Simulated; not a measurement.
# Li4Se8Ga4, r2SCAN: a self-consistent calculation at fixed positions

Program: an electronic-structure code (development build), plane waves with its own PAW datasets. The cell matches entry 1531591 of the Crystallography Open Database, at 0.964 times its volume per atom.

## Input

Lengths are in Å, energies in eV and positions fractional. Keys for the starting density, mixing and convergence are left out.

```yaml
crystal:
  lattice:
    - [6.74937661, 0.0, 0.0]
    - [0.0, 8.13738512, 0.0]
    - [0.0, 0.0, 6.45596841]
  atoms:
    - { symbol: Li, position: [0.41, 0.878, 0.118] }
    - { symbol: Li, position: [0.59, 0.122, 0.618] }
    - { symbol: Li, position: [0.09, 0.378, 0.618] }
    - { symbol: Li, position: [0.91, 0.622, 0.118] }
    - { symbol: Se, position: [0.9064, 0.6348, 0.5064] }
    - { symbol: Se, position: [0.0936, 0.3652, 0.0064] }
    - { symbol: Se, position: [0.5936, 0.1348, 0.0064] }
    - { symbol: Se, position: [0.4064, 0.8652, 0.5064] }
    - { symbol: Se, position: [0.0661, 0.8814, 0.9907] }
    - { symbol: Se, position: [0.9339, 0.1186, 0.4907] }
    - { symbol: Se, position: [0.4339, 0.3814, 0.4907] }
    - { symbol: Se, position: [0.5661, 0.6186, 0.9907] }
    - { symbol: Ga, position: [0.073, 0.8741, 0.6229] }
    - { symbol: Ga, position: [0.927, 0.1259, 0.1229] }
    - { symbol: Ga, position: [0.427, 0.3741, 0.1229] }
    - { symbol: Ga, position: [0.573, 0.6259, 0.6229] }
kpoints:
  mp_grid: { grid: [3, 3, 3], shift: [0.0, 0.5, 0.5] }
magnetization:
  spin_polarized: false
scf:
  occupations: { method: fermi_dirac }
  lower_state_search: "off"
hamiltonian:
  pseudopotentials: { kind: paw }
  xc: r2scan
basis:
  ecutwfc: 500
```

## Result

- Free energy: -59823.3299 eV per cell, -3738.9581 eV per atom (its zero depends on the PAW datasets)
- Energy extrapolated to zero smearing: -59823.3299 eV per cell
- Valence electrons: 192
- k-points at the start of the run: 8
- Spin: not polarised

Electrons near each atom are the smooth valence density's integral over a sphere (radii in Å: Li 1.40, Se 1.40, Ga 1.40). The spheres may overlap, only waves up to 11 Å⁻¹ are summed, and the values aren't ionic charges.

| Atom | Electrons |
|---|---|
| Li 1 | 2.85 |
| Li 2 | 2.85 |
| Li 3 | 2.85 |
| Li 4 | 2.85 |
| Se 5 | 15.19 |
| Se 6 | 15.19 |
| Se 7 | 15.19 |
| Se 8 | 15.19 |
| Se 9 | 15.20 |
| Se 10 | 15.20 |
| Se 11 | 15.20 |
| Se 12 | 15.20 |
| Ga 13 | 12.23 |
| Ga 14 | 12.23 |
| Ga 15 | 12.23 |
| Ga 16 | 12.23 |

Long-wave Fourier components of the smooth valence density, as its integral over the cell times exp(-iG·r), in electrons:

| h k l | d, Å | Re | Im |
|---|---|---|---|
| 1 1 0 | 5.195 | 29.0 | 0.00 |
| 1 -1 0 | 5.195 | 29.0 | 0.00 |
| 0 1 1 | 5.058 | -21.3 | -21.6 |
| 0 1 -1 | 5.058 | 21.3 | -21.6 |
| 0 2 0 | 4.069 | -2.34 | 0.00 |
| 1 1 1 | 4.047 | 8.41 | 10.3 |
| 1 1 -1 | 4.047 | -8.41 | 10.3 |
| 1 -1 1 | 4.047 | 8.41 | 10.3 |
| 1 -1 -1 | 4.047 | -8.41 | 10.3 |
| 1 2 0 | 3.485 | 67.0 | 0.00 |
| 1 -2 0 | 3.485 | -67.0 | 0.00 |
| 2 0 0 | 3.375 | 76.3 | 0.00 |
| 0 0 2 | 3.228 | 92.9 | -43.4 |
| 2 1 0 | 3.117 | 7.13 | 0.00 |

This state isn't known to be the ground state.
